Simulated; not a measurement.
# Y2Si3, r2SCAN: a self-consistent calculation at fixed positions

Program: an electronic-structure code (development build), plane waves with its own PAW datasets. The cell is a crystal's, with a point defect. It was generated, and needn't be a real material.

## Input

Lengths are in Å, energies in eV and positions fractional. Keys for the starting density, mixing and convergence are left out.

```yaml
crystal:
  lattice:
    - [0.042105, 4.16587, -0.038424]
    - [4.131595, 0.042105, -0.10866]
    - [2.259156, 2.164919, -6.69601]
  atoms:
    - { symbol: "Y", position: [0.039505, 0.995056, 0.007892] }
    - { symbol: "Y", position: [0.755638, 0.248247, 0.491965] }
    - { symbol: Si, position: [0.449729, 0.439124, 0.155076] }
    - { symbol: Si, position: [0.134431, 0.670886, 0.715313] }
    - { symbol: Si, position: [0.349849, 0.823016, 0.31965] }
kpoints:
  mp_grid: { grid: [5, 5, 3], shift: [0.0, 0.0, 0.5] }
magnetization:
  spin_polarized: false
scf:
  occupations: { method: gaussian, width: 0.2205 }
  lower_state_search: "off"
hamiltonian:
  pseudopotentials: { kind: paw }
  xc: r2scan
basis:
  ecutwfc: 500
```

## Result

- Free energy: -9639.2121 eV per cell, -1927.8424 eV per atom (its zero depends on the PAW datasets)
- Energy extrapolated to zero smearing: -9639.1878 eV per cell
- Valence electrons: 34
- k-points at the start of the run: 38
- Spin: not polarised

Electrons near each atom are the smooth valence density's integral over a sphere (radii in Å: Y 1.40, Si 1.40). The spheres may overlap, only waves up to 11 Å⁻¹ are summed, and the values aren't ionic charges.

| Atom | Electrons |
|---|---|
| Y 1 | 8.92 |
| Y 2 | 8.78 |
| Si 3 | 3.49 |
| Si 4 | 3.17 |
| Si 5 | 3.55 |

Long-wave Fourier components of the smooth valence density, as its integral over the cell times exp(-iG·r), in electrons:

| h k l | d, Å | Re | Im |
|---|---|---|---|
| 0 0 1 | 6.615 | -0.22 | -3.23 |
| 0 1 1 | 3.999 | 4.46 | 4.98 |
| 1 0 1 | 3.993 | 5.44 | -4.34 |
| 1 0 0 | 3.953 | 5.29 | 1.44 |
| 0 1 0 | 3.883 | 4.85 | -3.74 |
| 0 0 2 | 3.307 | 8.73 | -0.84 |
| 0 1 2 | 3.095 | 5.81 | -5.61 |
| 1 0 2 | 3.055 | 4.76 | 5.15 |
| 1 0 -1 | 3.002 | 4.49 | -8.06 |
| 1 1 1 | 2.961 | -1.07 | -1.73 |
| 0 1 -1 | 2.938 | 4.94 | 4.85 |
| 1 -1 0 | 2.903 | -0.93 | -1.23 |
| 1 1 2 | 2.754 | 9.72 | -1.82 |
| 1 -1 -1 | 2.683 | 9.54 | -0.96 |

This state isn't known to be the ground state.
